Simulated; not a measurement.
# Li8Zn8P8Te, a composed functional: a self-consistent calculation at fixed positions

Program: an electronic-structure code (development build), plane waves with its own PAW datasets. The cell is a crystal's, with a point defect. It was generated, and needn't be a real material.

## Input

Lengths are in Å, energies in eV and positions fractional. Keys for the starting density, mixing and convergence are left out.

```yaml
crystal:
  lattice:
    - [-5.842458, 2.940007, 2.929944]
    - [2.92933, -2.998246, 5.934329]
    - [5.853245, 5.931416, -0.02983]
  atoms:
    - { symbol: Li, position: [0.330789, 0.542415, 0.822909] }
    - { symbol: Li, position: [0.388512, 0.559703, 0.354521] }
    - { symbol: Li, position: [0.416724, 0.064625, 0.140812] }
    - { symbol: Li, position: [0.350422, 0.046273, 0.627833] }
    - { symbol: Li, position: [0.852696, 0.335239, 0.462156] }
    - { symbol: Li, position: [0.861586, 0.316805, 0.999693] }
    - { symbol: Li, position: [0.876697, 0.750067, 0.22313] }
    - { symbol: Li, position: [0.872697, 0.822852, 0.707365] }
    - { symbol: Zn, position: [0.13415, 0.215793, 0.277396] }
    - { symbol: Zn, position: [0.157749, 0.19514, 0.761786] }
    - { symbol: Zn, position: [0.165649, 0.709297, 0.004342] }
    - { symbol: Zn, position: [0.134429, 0.635692, 0.536861] }
    - { symbol: Zn, position: [0.594879, 0.942264, 0.413349] }
    - { symbol: Zn, position: [0.638576, 0.953799, 0.938114] }
    - { symbol: Zn, position: [0.665319, 0.446805, 0.71984] }
    - { symbol: Zn, position: [0.610069, 0.405583, 0.150782] }
    - { symbol: P, position: [0.936858, 0.976611, 0.979606] }
    - { symbol: P, position: [0.001402, 0.010049, 0.49959] }
    - { symbol: P, position: [0.992286, 0.491122, 0.742254] }
    - { symbol: P, position: [0.017309, 0.513791, 0.270829] }
    - { symbol: P, position: [0.472354, 0.724119, 0.117912] }
    - { symbol: P, position: [0.528859, 0.780582, 0.617702] }
    - { symbol: P, position: [0.492575, 0.246966, 0.381984] }
    - { symbol: P, position: [0.503741, 0.247532, 0.904381] }
    - { symbol: Te, position: [0.73665, 0.680206, 0.404535] }
kpoints:
  mp_grid: { grid: [3, 3, 3], shift: [0.5, 0.0, 0.0] }
magnetization:
  spin_polarized: false
scf:
  occupations: { method: fermi_dirac, width: 0.0535 }
  lower_state_search: "off"
hamiltonian:
  pseudopotentials: { kind: paw }
  xc: { exchange: { pbe: 0.76, rpw86: 0.24 }, correlation: lyp }
basis:
  ecutwfc: 420
```

## Result

- Free energy: -41319.3238 eV per cell, -1652.7730 eV per atom (its zero depends on the PAW datasets)
- Energy extrapolated to zero smearing: -41319.2977 eV per cell
- Valence electrons: 176
- k-points at the start of the run: 14
- Spin: not polarised

Electrons near each atom are the smooth valence density's integral over a sphere (radii in Å: Li 1.40, Zn 1.40, P 1.39, Te 1.40). The spheres may overlap, only waves up to 11 Å⁻¹ are summed, and the values aren't ionic charges.

| Atom | Electrons |
|---|---|
| Li 1 | 2.98 |
| Li 2 | 3.14 |
| Li 3 | 2.98 |
| Li 4 | 2.91 |
| Li 5 | 3.02 |
| Li 6 | 2.87 |
| Li 7 | 3.71 |
| Li 8 | 3.14 |
| Zn 9 | 11.19 |
| Zn 10 | 11.30 |
| Zn 11 | 11.42 |
| Zn 12 | 11.43 |
| Zn 13 | 11.74 |
| Zn 14 | 11.57 |
| Zn 15 | 11.24 |
| Zn 16 | 11.48 |
| P 17 | 4.69 |
| P 18 | 4.52 |
| P 19 | 4.73 |
| P 20 | 4.73 |
| P 21 | 4.81 |
| P 22 | 4.65 |
| P 23 | 4.62 |
| P 24 | 4.78 |
| Te 25 | 14.62 |

Long-wave Fourier components of the smooth valence density, as its integral over the cell times exp(-iG·r), in electrons:

| h k l | d, Å | Re | Im |
|---|---|---|---|
| 0 0 1 | 7.979 | -8.89 | -5.99 |
| 0 1 0 | 7.153 | -9.70 | 8.64 |
| 1 0 0 | 6.770 | -5.41 | 11.7 |
| 1 0 -1 | 6.102 | -11.6 | -12.1 |
| 0 1 -1 | 5.501 | 1.91 | -11.3 |
| 1 -1 0 | 5.412 | 4.56 | -2.05 |
| 0 1 1 | 5.166 | 10.0 | -8.33 |
| 1 -1 -1 | 4.915 | -9.74 | 3.88 |
| 1 0 1 | 4.555 | 1.39 | -0.06 |
| 1 1 0 | 4.536 | -16.3 | -2.38 |
| 1 1 -1 | 4.410 | 22.1 | 3.07 |
| 1 -1 1 | 4.141 | -7.02 | -5.92 |
| 0 0 2 | 3.990 | 2.73 | 13.0 |
| 1 0 -2 | 3.974 | 8.37 | 8.14 |

This state isn't known to be the ground state.
